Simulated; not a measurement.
# AuSn, a composed functional: a self-consistent calculation at fixed positions

Program: an electronic-structure code (development build), plane waves with its own PAW datasets. The cell is a known structure type with other elements put in, at an estimated volume. It was generated, and needn't be a real material.

## Input

Lengths are in Å, energies in eV and positions fractional. Keys for the starting density, mixing and convergence are left out.

```yaml
crystal:
  lattice:
    - [3.510092, 0.0, 0.0]
    - [0.0, 3.510092, 0.0]
    - [0.0, 0.0, 3.510092]
  atoms:
    - { symbol: Au, position: [0.0, 0.0, 0.0] }
    - { symbol: Sn, position: [0.5, 0.5, 0.5] }
kpoints:
  mp_grid: { grid: [3, 3, 3], shift: [0, 0, 0] }
magnetization:
  spin_polarized: false
scf:
  occupations: { method: fermi_dirac }
hamiltonian:
  pseudopotentials: { kind: paw }
  xc:
    exchange: pbe
    correlation: pbe
    exx: [{ coeff: 0.383, omega: 0.995 }, { coeff: 0.106 }]
basis:
  ecutwfc: 420
```

## Result

The hybrid ran on the mesh above. Its free energy and density were then corrected to a 5×5×5 mesh, by adding the change that a PBE run showed between the two meshes.

- Free energy: -19181.8548 eV per cell, -9590.9274 eV per atom (its zero depends on the PAW datasets)
- Valence electrons: 33
- k-points at the start of the run: 4
- Spin: not polarised

Electrons near each atom are the smooth valence density's integral over a sphere (radii in Å: Au 1.40, Sn 1.40). The spheres may overlap, only waves up to 11 Å⁻¹ are summed, and the values aren't ionic charges.

| Atom | Electrons |
|---|---|
| Au 1 | 17.84 |
| Sn 2 | 12.13 |

Long-wave Fourier components of the smooth valence density, as its integral over the cell times exp(-iG·r), in electrons:

| h k l | d, Å | Re | Im |
|---|---|---|---|
| 0 0 1 | 3.510 | 4.11 | 0.00 |
| 0 1 0 | 3.510 | 4.11 | 0.00 |
| 1 0 0 | 3.510 | 4.11 | 0.00 |
| 0 1 1 | 2.482 | 16.4 | 0.00 |
| 0 1 -1 | 2.482 | 16.4 | 0.00 |
| 1 0 1 | 2.482 | 16.4 | 0.00 |
| 1 0 -1 | 2.482 | 16.4 | 0.00 |
| 1 1 0 | 2.482 | 16.4 | 0.00 |
| 1 -1 0 | 2.482 | 16.4 | 0.00 |
| 1 1 1 | 2.027 | 1.85 | 0.00 |
| 1 1 -1 | 2.027 | 1.85 | 0.00 |
| 1 -1 1 | 2.027 | 1.85 | 0.00 |
| 1 -1 -1 | 2.027 | 1.85 | 0.00 |
| 0 0 2 | 1.755 | 9.85 | 0.00 |

This state isn't known to be the ground state.
